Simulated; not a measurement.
# BaLu, PBE +U: a self-consistent calculation at fixed positions

Program: an electronic-structure code (development build), plane waves with its own PAW datasets. The cell is a known structure type with other elements put in, then strained and with its atoms displaced. It was generated, and needn't be a real material.

## Input

Lengths are in Å, energies in eV and positions fractional. Keys for the starting density, mixing and convergence are left out.

```yaml
crystal:
  lattice:
    - [0.016237, 3.347676, 3.225794]
    - [3.264901, 0.048852, 3.193179]
    - [3.286304, 3.336464, 0.02745]
  atoms:
    - { symbol: Ba, position: [0.027251, 0.943093, 0.035151] }
    - { symbol: Lu, position: [0.509968, 0.452782, 0.540092] }
kpoints:
  mp_grid: { grid: [5, 5, 5], shift: [0.5, 0.5, 0.5] }
magnetization:
  spin_polarized: false
scf:
  occupations: { method: fermi_dirac }
  lower_state_search: "off"
hamiltonian:
  pseudopotentials: { kind: paw }
  xc: pbe
  hubbard:
    projectors: all-electron-ortho-atomic
    sites: [{ species: Lu, l: f, u_eff: 1.18 }]
basis:
  ecutwfc: 420
```

## Result

- Free energy: -20679.9263 eV per cell, -10339.9631 eV per atom (its zero depends on the PAW datasets)
- Energy extrapolated to zero smearing: -20679.8821 eV per cell
- Valence electrons: 35
- k-points at the start of the run: 63
- Spin: not polarised

Electrons near each atom are the smooth valence density's integral over a sphere (radii in Å: Ba 1.40, Lu 1.40). The spheres may overlap, only waves up to 11 Å⁻¹ are summed, and the values aren't ionic charges.

| Atom | Electrons |
|---|---|
| Ba 1 | 7.55 |
| Lu 2 | 22.88 |

Eigenvalues of the Hubbard occupation matrices (for one spin):

- Lu 2 4f: 1.00 1.00 1.00 1.00 1.00 1.00 1.00

Long-wave Fourier components of the smooth valence density, as its integral over the cell times exp(-iG·r), in electrons:

| h k l | d, Å | Re | Im |
|---|---|---|---|
| 1 1 1 | 3.798 | -14.4 | 0.18 |
| 1 0 0 | 3.774 | -14.4 | 0.38 |
| 0 0 1 | 3.756 | -13.8 | 3.72 |
| 0 1 0 | 3.724 | -13.8 | -3.91 |
| 1 0 1 | 3.317 | 20.8 | -7.09 |
| 0 1 1 | 3.267 | 21.7 | 1.32 |
| 1 1 0 | 3.195 | 20.8 | 4.78 |
| 1 1 2 | 2.341 | 15.8 | -4.35 |
| 2 1 1 | 2.323 | 16.2 | -1.53 |
| 1 -1 0 | 2.314 | 15.0 | -5.98 |
| 1 0 -1 | 2.287 | 15.7 | 2.76 |
| 1 2 1 | 2.283 | 15.3 | 4.46 |
| 0 1 -1 | 2.280 | 13.6 | 8.36 |
| 2 1 2 | 2.007 | -11.1 | 3.72 |

This state isn't known to be the ground state.
